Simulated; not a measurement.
# Rb4O4Fe2, r2SCAN +U: a self-consistent calculation at fixed positions

Program: an electronic-structure code (development build), plane waves with its own PAW datasets. The cell is a known structure type with other elements put in, at an estimated volume. It was generated, and needn't be a real material.

## Input

Lengths are in Å, energies in eV and positions fractional. Keys for the starting density, mixing and convergence are left out.

```yaml
crystal:
  lattice:
    - [4.156633, 4.156633, 0.0]
    - [6.234949, 2.078316, -6.558221]
    - [2.078316, 6.234949, -6.558221]
  atoms:
    - { symbol: Rb, position: [0.1902, 0.1549, 0.1549] }
    - { symbol: Rb, position: [0.6902, 0.6549, 0.6549] }
    - { symbol: Rb, position: [0.3098, 0.3451, 0.3451] }
    - { symbol: Rb, position: [0.8098, 0.8451, 0.8451] }
    - { symbol: O, position: [0.2546, 0.8727, 0.8727] }
    - { symbol: O, position: [0.7546, 0.3727, 0.3727] }
    - { symbol: O, position: [0.2454, 0.6273, 0.6273] }
    - { symbol: O, position: [0.7454, 0.1273, 0.1273] }
    - { symbol: Fe, position: [0.0, 0.0, 0.0] }
    - { symbol: Fe, position: [0.5, 0.5, 0.5] }
kpoints:
  mp_grid: { grid: [4, 4, 4], shift: [0.0, 0.5, 0.5] }
magnetization:
  spin_polarized: true
scf:
  occupations: { method: cold, width: 0.0294 }
hamiltonian:
  pseudopotentials: { kind: paw }
  xc: r2scan
  hubbard:
    projectors: all-electron-ortho-atomic
    sites: [{ species: Fe, l: d, u_eff: 5.07 }]
    double_counting: amf
basis:
  ecutwfc: 500
```

## Result

- Free energy: -24366.4819 eV per cell, -2436.6482 eV per atom (its zero depends on the PAW datasets)
- Energy extrapolated to zero smearing: -24366.4819 eV per cell
- Valence electrons: 92
- k-points at the start of the run: 32 (the crystal's symmetry wasn't imposed)
- Spin: collinear, with every site's spin moment under 0.01 μB

Electrons near each atom are the smooth valence density's integral over a sphere (radii in Å: Rb 1.40, O 0.95, Fe 1.40). The spheres may overlap, only waves up to 11 Å⁻¹ are summed, and the values aren't ionic charges.

| Atom | Electrons |
|---|---|
| Rb 1 | 7.48 |
| Rb 2 | 7.48 |
| Rb 3 | 7.48 |
| Rb 4 | 7.48 |
| O 5 | 5.74 |
| O 6 | 5.74 |
| O 7 | 5.74 |
| O 8 | 5.74 |
| Fe 9 | 16.82 |
| Fe 10 | 16.82 |

Long-wave Fourier components of the smooth valence density, as its integral over the cell times exp(-iG·r), in electrons:

| h k l | d, Å | Re | Im |
|---|---|---|---|
| 0 1 1 | 6.558 | 17.8 | 0.00 |
| 1 0 1 | 3.962 | 27.8 | 0.00 |
| 1 1 0 | 3.962 | 27.8 | 0.00 |
| 1 1 2 | 3.962 | 27.8 | 0.00 |
| 1 2 1 | 3.962 | 27.8 | 0.00 |
| 0 2 2 | 3.279 | -9.55 | 0.00 |
| 1 0 -1 | 3.013 | 25.4 | 0.00 |
| 1 -1 0 | 3.013 | 25.4 | 0.00 |
| 1 2 3 | 3.013 | 25.4 | 0.00 |
| 1 3 2 | 3.013 | 25.4 | 0.00 |
| 0 1 -1 | 2.939 | 56.4 | 0.00 |
| 2 2 2 | 2.939 | 56.4 | 0.00 |
| 2 1 1 | 2.682 | 15.1 | 0.00 |
| 0 0 2 | 2.682 | 15.1 | 0.00 |

This state isn't known to be the ground state.
